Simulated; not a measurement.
# Ge4N4O2, PBE: a self-consistent calculation at fixed positions

Program: an electronic-structure code (development build), plane waves with its own PAW datasets. The cell matches entry 1001307 of the Crystallography Open Database, at 1.012 times its volume per atom.

## Input

Lengths are in Å, energies in eV and positions fractional. Keys for the starting density, mixing and convergence are left out.

```yaml
crystal:
  lattice:
    - [4.675661, 2.884705, 0.0]
    - [4.675661, -2.884705, 0.0]
    - [0.0, 0.0, -5.121894]
  atoms:
    - { symbol: Ge, position: [0.322, 0.028, 0.656] }
    - { symbol: Ge, position: [0.678, 0.972, 0.156] }
    - { symbol: Ge, position: [0.972, 0.678, 0.656] }
    - { symbol: Ge, position: [0.028, 0.322, 0.156] }
    - { symbol: "N", position: [0.342, 0.068, 0.334] }
    - { symbol: "N", position: [0.658, 0.932, 0.834] }
    - { symbol: "N", position: [0.932, 0.658, 0.334] }
    - { symbol: "N", position: [0.068, 0.342, 0.834] }
    - { symbol: O, position: [0.256, 0.744, 0.77] }
    - { symbol: O, position: [0.744, 0.256, 0.27] }
kpoints:
  mp_grid: { grid: [4, 4, 4], shift: [0.0, 0.0, 0.5] }
magnetization:
  spin_polarized: false
scf:
  occupations: { method: fermi_dirac }
  lower_state_search: "off"
hamiltonian:
  pseudopotentials: { kind: paw }
  xc: pbe
basis:
  ecutwfc: 420
```

## Result

- Free energy: -19849.2983 eV per cell, -1984.9298 eV per atom (its zero depends on the PAW datasets)
- Energy extrapolated to zero smearing: -19849.2983 eV per cell
- Valence electrons: 88
- k-points at the start of the run: 14
- Spin: not polarised

Electrons near each atom are the smooth valence density's integral over a sphere (radii in Å: Ge 1.40, N 1.02, O 0.95). The spheres may overlap, only waves up to 11 Å⁻¹ are summed, and the values aren't ionic charges.

| Atom | Electrons |
|---|---|
| Ge 1 | 14.46 |
| Ge 2 | 14.46 |
| Ge 3 | 14.46 |
| Ge 4 | 14.46 |
| N 5 | 5.22 |
| N 6 | 5.22 |
| N 7 | 5.22 |
| N 8 | 5.22 |
| O 9 | 5.70 |
| O 10 | 5.70 |

Long-wave Fourier components of the smooth valence density, as its integral over the cell times exp(-iG·r), in electrons:

| h k l | d, Å | Re | Im |
|---|---|---|---|
| 0 1 0 | 4.910 | 15.4 | 0.00 |
| 1 0 0 | 4.910 | 15.4 | 0.00 |
| 1 1 0 | 4.676 | -30.7 | 0.00 |
| 0 1 1 | 3.545 | -19.2 | -8.73 |
| 0 1 -1 | 3.545 | 19.2 | -8.73 |
| 1 0 1 | 3.545 | 19.2 | 8.73 |
| 1 0 -1 | 3.545 | -19.2 | 8.73 |
| 1 -1 0 | 2.885 | -21.0 | 0.00 |
| 1 2 0 | 2.742 | -28.3 | 0.00 |
| 2 1 0 | 2.742 | -28.3 | 0.00 |
| 0 0 2 | 2.561 | -27.1 | -19.4 |
| 1 -1 1 | 2.514 | 16.8 | 24.6 |
| 1 -1 -1 | 2.514 | -16.8 | 24.6 |
| 0 2 0 | 2.455 | -0.86 | 0.00 |

This state isn't known to be the ground state.
